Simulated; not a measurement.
# Te2Na6, a composed functional: a self-consistent calculation at fixed positions

Program: an electronic-structure code (development build), plane waves with its own PAW datasets. The cell is a known structure type with other elements put in, at an estimated volume. It was generated, and needn't be a real material.

## Input

Lengths are in Å, energies in eV and positions fractional. Keys for the starting density, mixing and convergence are left out.

```yaml
crystal:
  lattice:
    - [5.388117, 0.0, 0.0]
    - [-2.694058, 4.66625, 0.0]
    - [0.0, 0.0, 9.554726]
  atoms:
    - { symbol: Te, position: [0.3333, 0.6667, 0.25] }
    - { symbol: Te, position: [0.6666, 0.3333, 0.75] }
    - { symbol: Na, position: [0.0, 0.0, 0.25] }
    - { symbol: Na, position: [0.0, 0.0, 0.75] }
    - { symbol: Na, position: [0.3333, 0.6667, 0.583] }
    - { symbol: Na, position: [0.6666, 0.3333, 0.083] }
    - { symbol: Na, position: [0.3333, 0.6667, 0.917] }
    - { symbol: Na, position: [0.6667, 0.3334, 0.417] }
kpoints:
  mp_grid: { grid: [3, 3, 1], shift: [0, 0, 0] }
magnetization:
  spin_polarized: false
scf:
  occupations: { method: fermi_dirac }
hamiltonian:
  pseudopotentials: { kind: paw }
  xc: { exchange: pbe, correlation: pbe, exx: { coeff: 0.384 } }
basis:
  ecutwfc: 420
```

## Result

The hybrid ran on the mesh above. Its free energy and density were then corrected to a 4×4×2 mesh, by adding the change that a PBE run showed between the two meshes.

- Free energy: -22896.7817 eV per cell, -2862.0977 eV per atom (its zero depends on the PAW datasets)
- Valence electrons: 86
- k-points at the start of the run: 5
- Spin: not polarised

Electrons near each atom are the smooth valence density's integral over a sphere (radii in Å: Te 1.40, Na 1.40). The spheres may overlap, only waves up to 11 Å⁻¹ are summed, and the values aren't ionic charges.

| Atom | Electrons |
|---|---|
| Te 1 | 14.14 |
| Te 2 | 14.14 |
| Na 3 | 8.26 |
| Na 4 | 8.26 |
| Na 5 | 8.22 |
| Na 6 | 8.22 |
| Na 7 | 8.22 |
| Na 8 | 8.22 |

Long-wave Fourier components of the smooth valence density, as its integral over the cell times exp(-iG·r), in electrons:

| h k l | d, Å | Re | Im |
|---|---|---|---|
| 0 0 2 | 4.777 | -25.2 | 0.00 |
| 0 1 0 | 4.666 | -12.5 | 0.00 |
| 1 0 0 | 4.666 | -12.5 | -0.01 |
| 1 -1 0 | 4.666 | -12.5 | -0.01 |
| 0 1 1 | 4.193 | 8.04 | 0.00 |
| 0 1 -1 | 4.193 | -8.03 | 0.00 |
| 1 0 1 | 4.193 | -8.04 | -0.01 |
| 1 0 -1 | 4.193 | 8.03 | 0.00 |
| 1 -1 1 | 4.193 | 8.03 | 0.00 |
| 1 -1 -1 | 4.193 | -8.03 | 0.00 |
| 0 1 2 | 3.338 | -10.5 | 0.00 |
| 0 1 -2 | 3.338 | -10.5 | 0.00 |
| 1 0 2 | 3.338 | -10.5 | 0.01 |
| 1 0 -2 | 3.338 | -10.4 | 0.00 |

This state isn't known to be the ground state.
